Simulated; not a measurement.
# Pb2Pt4O8, r2SCAN: a self-consistent calculation at fixed positions

Program: an electronic-structure code (development build), plane waves with its own PAW datasets. The cell is a known structure type with other elements put in, at an estimated volume, with no exact symmetry. It was generated, and needn't be a real material.

## Input

Lengths are in Å, energies in eV and positions fractional. Keys for the starting density, mixing and convergence are left out.

```yaml
crystal:
  lattice:
    - [6.21951813, -0.11765985, -0.03847577]
    - [-2.99958548, 6.03581763, 0.20045257]
    - [-1.81964629, -1.4146967, 5.13761416]
  atoms:
    - { symbol: Pb, position: [0.737187, 0.865108, 0.115911] }
    - { symbol: Pb, position: [0.225439, 0.115784, 0.853884] }
    - { symbol: Pt, position: [0.003452, 0.484226, 0.522236] }
    - { symbol: Pt, position: [0.491331, 0.980955, 0.50084] }
    - { symbol: Pt, position: [0.010478, 0.516855, 0.991211] }
    - { symbol: Pt, position: [0.517513, 0.531195, 0.520951] }
    - { symbol: O, position: [0.588655, 0.284211, 0.325122] }
    - { symbol: O, position: [0.375358, 0.713019, 0.689183] }
    - { symbol: O, position: [0.31604, 0.445054, 0.119954] }
    - { symbol: O, position: [0.656318, 0.501268, 0.875366] }
    - { symbol: O, position: [0.185607, 0.862224, 0.192998] }
    - { symbol: O, position: [0.855735, 0.17692, 0.845446] }
    - { symbol: O, position: [0.139821, 0.278615, 0.484984] }
    - { symbol: O, position: [0.865815, 0.701162, 0.532851] }
kpoints:
  mp_grid: { grid: [4, 3, 4], shift: [0.5, 0.0, 0.5] }
magnetization:
  spin_polarized: false
scf:
  occupations: { method: fermi_dirac }
  lower_state_search: "off"
hamiltonian:
  pseudopotentials: { kind: paw }
  xc: r2scan
basis:
  ecutwfc: 500
```

## Result

- Free energy: -78525.2886 eV per cell, -5608.9492 eV per atom (its zero depends on the PAW datasets)
- Energy extrapolated to zero smearing: -78525.2054 eV per cell
- Valence electrons: 148
- k-points at the start of the run: 24
- Spin: not polarised

Electrons near each atom are the smooth valence density's integral over a sphere (radii in Å: Pb 1.40, Pt 1.40, O 0.95). The spheres may overlap, only waves up to 11 Å⁻¹ are summed, and the values aren't ionic charges.

| Atom | Electrons |
|---|---|
| Pb 1 | 11.77 |
| Pb 2 | 11.83 |
| Pt 3 | 17.35 |
| Pt 4 | 17.09 |
| Pt 5 | 17.08 |
| Pt 6 | 17.33 |
| O 7 | 5.54 |
| O 8 | 5.70 |
| O 9 | 5.63 |
| O 10 | 5.68 |
| O 11 | 5.67 |
| O 12 | 5.61 |
| O 13 | 5.67 |
| O 14 | 5.73 |

Long-wave Fourier components of the smooth valence density, as the integral over the cell of the density times exp(-iG·r), in electrons:

| h k l | d, Å | Re | Im |
|---|---|---|---|
| 0 1 0 | 5.802 | -24.2 | 3.03 |
| 1 -1 0 | 5.415 | -10.2 | 2.85 |
| 0 0 1 | 5.168 | -17.1 | 6.58 |
| 1 0 0 | 5.071 | -0.10 | -2.68 |
| 1 0 -1 | 4.649 | 19.0 | -3.15 |
| 0 1 -1 | 4.430 | 1.79 | 2.94 |
| 1 -1 -1 | 4.164 | 8.42 | -0.70 |
| 0 1 1 | 3.464 | 10.7 | -6.00 |
| 1 -1 1 | 3.422 | 6.03 | -1.26 |
| 1 -2 0 | 3.357 | 0.95 | 0.82 |
| 1 1 -1 | 3.257 | -14.3 | 5.72 |
| 1 1 0 | 3.115 | -22.4 | -7.17 |
| 1 0 1 | 3.066 | 20.9 | 3.33 |
| 2 -1 -1 | 3.018 | -25.7 | -0.42 |

This state isn't known to be the ground state.
